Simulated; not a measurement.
# Fe2Rb2S4, r2SCAN +U: a self-consistent calculation at fixed positions

Program: an electronic-structure code (development build), plane waves with its own PAW datasets. The cell matches entry 1008339 of the Crystallography Open Database, at 1.017 times its volume per atom.

## Input

Lengths are in Å, energies in eV and positions fractional. Keys for the starting density, mixing and convergence are left out.

```yaml
crystal:
  lattice:
    - [3.63214259, 5.89600884, 0.0]
    - [3.63214259, -5.89600884, 0.0]
    - [2.04573655, 0.0, -5.06338679]
  atoms:
    - { symbol: Fe, position: [0.9976, 0.0024, 0.75] }
    - { symbol: Fe, position: [0.0024, 0.9976, 0.25] }
    - { symbol: Rb, position: [0.3553, 0.6447, 0.75] }
    - { symbol: Rb, position: [0.6447, 0.3553, 0.25] }
    - { symbol: S, position: [0.2966, 0.0844, 0.9019] }
    - { symbol: S, position: [0.9156, 0.7034, 0.5981] }
    - { symbol: S, position: [0.7034, 0.9156, 0.0981] }
    - { symbol: S, position: [0.0844, 0.2966, 0.4019] }
kpoints:
  mp_grid: { grid: [3, 3, 4], shift: [0.5, 0.5, 0.5] }
magnetization:
  spin_polarized: true
scf:
  occupations: { method: fermi_dirac }
hamiltonian:
  pseudopotentials: { kind: paw }
  xc: r2scan
  hubbard:
    projectors: all-electron-ortho-atomic
    sites: [{ species: Fe, l: d, u: 6.63, j: 0.88 }]
total_charge: 2
basis:
  ecutwfc: 500
```

## Result

- Free energy: -19161.8457 eV per cell, -2395.2307 eV per atom (its zero depends on the PAW datasets)
- Energy extrapolated to zero smearing: -19161.7775 eV per cell
- Valence electrons: 72
- k-points at the start of the run: 18 (the crystal's symmetry wasn't imposed)
- Spin: collinear
- Total spin moment of the cell: about -1.7 μB

Electrons near each atom are the smooth valence density's integral over a sphere (radii in Å: Fe 1.40, Rb 1.40, S 1.32). The spheres may overlap, only waves up to 11 Å⁻¹ are summed, and the values aren't ionic charges. The spin moments are the program's own, from other spheres that don't overlap.

| Atom | Electrons | Spin moment, μB |
|---|---|---|
| Fe 1 | 15.55 | 3.69 |
| Fe 2 | 15.57 | -3.75 |
| Rb 3 | 7.42 | -0.01 |
| Rb 4 | 7.42 | 0.00 |
| S 5 | 5.23 | -0.23 |
| S 6 | 5.23 | -0.23 |
| S 7 | 5.22 | -0.24 |
| S 8 | 5.22 | -0.24 |

Long-wave Fourier components of the smooth valence density, as its integral over the cell times exp(-iG·r), in electrons:

| h k l | d, Å | Re | Im |
|---|---|---|---|
| 1 -1 0 | 5.896 | 29.6 | 0.00 |
| 0 1 0 | 5.848 | 25.4 | 0.00 |
| 1 0 0 | 5.848 | 25.4 | 0.00 |
| 0 1 1 | 4.649 | -3.62 | -0.02 |
| 1 0 1 | 4.649 | 3.62 | -0.02 |
| 1 -1 1 | 3.841 | -3.15 | -0.03 |
| 1 -1 -1 | 3.841 | 3.15 | 0.03 |
| 1 1 1 | 3.466 | 0.00 | -0.06 |
| 1 -2 0 | 3.395 | 30.8 | 0.00 |
| 2 -1 0 | 3.395 | 30.8 | 0.00 |
| 1 1 0 | 3.368 | 24.4 | 0.00 |
| 0 1 -1 | 3.329 | 14.4 | 0.04 |
| 1 0 -1 | 3.329 | -14.4 | 0.04 |
| 1 -2 -1 | 3.104 | 2.94 | 0.04 |

This state isn't known to be the ground state.
